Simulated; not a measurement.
# SeIr3B2, r2SCAN: a self-consistent calculation at fixed positions

Program: an electronic-structure code (development build), plane waves with its own PAW datasets. The cell is a known structure type with other elements put in, at an estimated volume. It was generated, and needn't be a real material.

## Input

Lengths are in Å, energies in eV and positions fractional. Keys for the starting density, mixing and convergence are left out.

```yaml
crystal:
  lattice:
    - [5.342666, 0.0, 0.0]
    - [-2.671333, 4.626886, 0.0]
    - [0.0, 0.0, 3.003382]
  atoms:
    - { symbol: Se, position: [0.0, 0.0, 0.0] }
    - { symbol: Ir, position: [0.5, 0.0, 0.5] }
    - { symbol: Ir, position: [0.5, 0.5, 0.5] }
    - { symbol: Ir, position: [0.0, 0.5, 0.5] }
    - { symbol: B, position: [0.3333, 0.6667, 0.0] }
    - { symbol: B, position: [0.6666, 0.3333, 0.0] }
kpoints:
  mp_grid: { grid: [4, 4, 6], shift: [0.0, 0.0, 0.5] }
magnetization:
  spin_polarized: false
scf:
  occupations: { method: cold, width: 0.0636 }
  lower_state_search: "off"
hamiltonian:
  pseudopotentials: { kind: paw }
  xc: r2scan
basis:
  ecutwfc: 500
```

## Result

- Free energy: -41634.9655 eV per cell, -6939.1609 eV per atom (its zero depends on the PAW datasets)
- Energy extrapolated to zero smearing: -41634.9658 eV per cell
- Valence electrons: 73
- k-points at the start of the run: 21
- Spin: not polarised

Electrons near each atom are the smooth valence density's integral over a sphere (radii in Å: Se 1.40, Ir 1.40, B 1.15). The spheres may overlap, only waves up to 11 Å⁻¹ are summed, and the values aren't ionic charges.

| Atom | Electrons |
|---|---|
| Se 1 | 14.73 |
| Ir 2 | 16.49 |
| Ir 3 | 16.49 |
| Ir 4 | 16.49 |
| B 5 | 3.40 |
| B 6 | 3.40 |

Long-wave Fourier components of the smooth valence density, as its integral over the cell times exp(-iG·r), in electrons:

| h k l | d, Å | Re | Im |
|---|---|---|---|
| 0 1 0 | 4.627 | -2.22 | 0.00 |
| 1 0 0 | 4.627 | -2.23 | 0.00 |
| 1 -1 0 | 4.627 | -2.23 | 0.00 |
| 0 0 1 | 3.003 | -16.4 | 0.00 |
| 1 1 0 | 2.671 | 3.28 | 0.00 |
| 1 -2 0 | 2.671 | 3.28 | 0.00 |
| 2 -1 0 | 2.671 | 3.28 | 0.00 |
| 0 1 1 | 2.519 | 16.7 | 0.00 |
| 0 1 -1 | 2.519 | 16.7 | 0.00 |
| 1 0 1 | 2.519 | 16.7 | 0.00 |
| 1 0 -1 | 2.519 | 16.7 | 0.00 |
| 1 -1 1 | 2.519 | 16.7 | 0.00 |
| 1 -1 -1 | 2.519 | 16.7 | 0.00 |
| 0 2 0 | 2.313 | 29.8 | 0.00 |

This state isn't known to be the ground state.
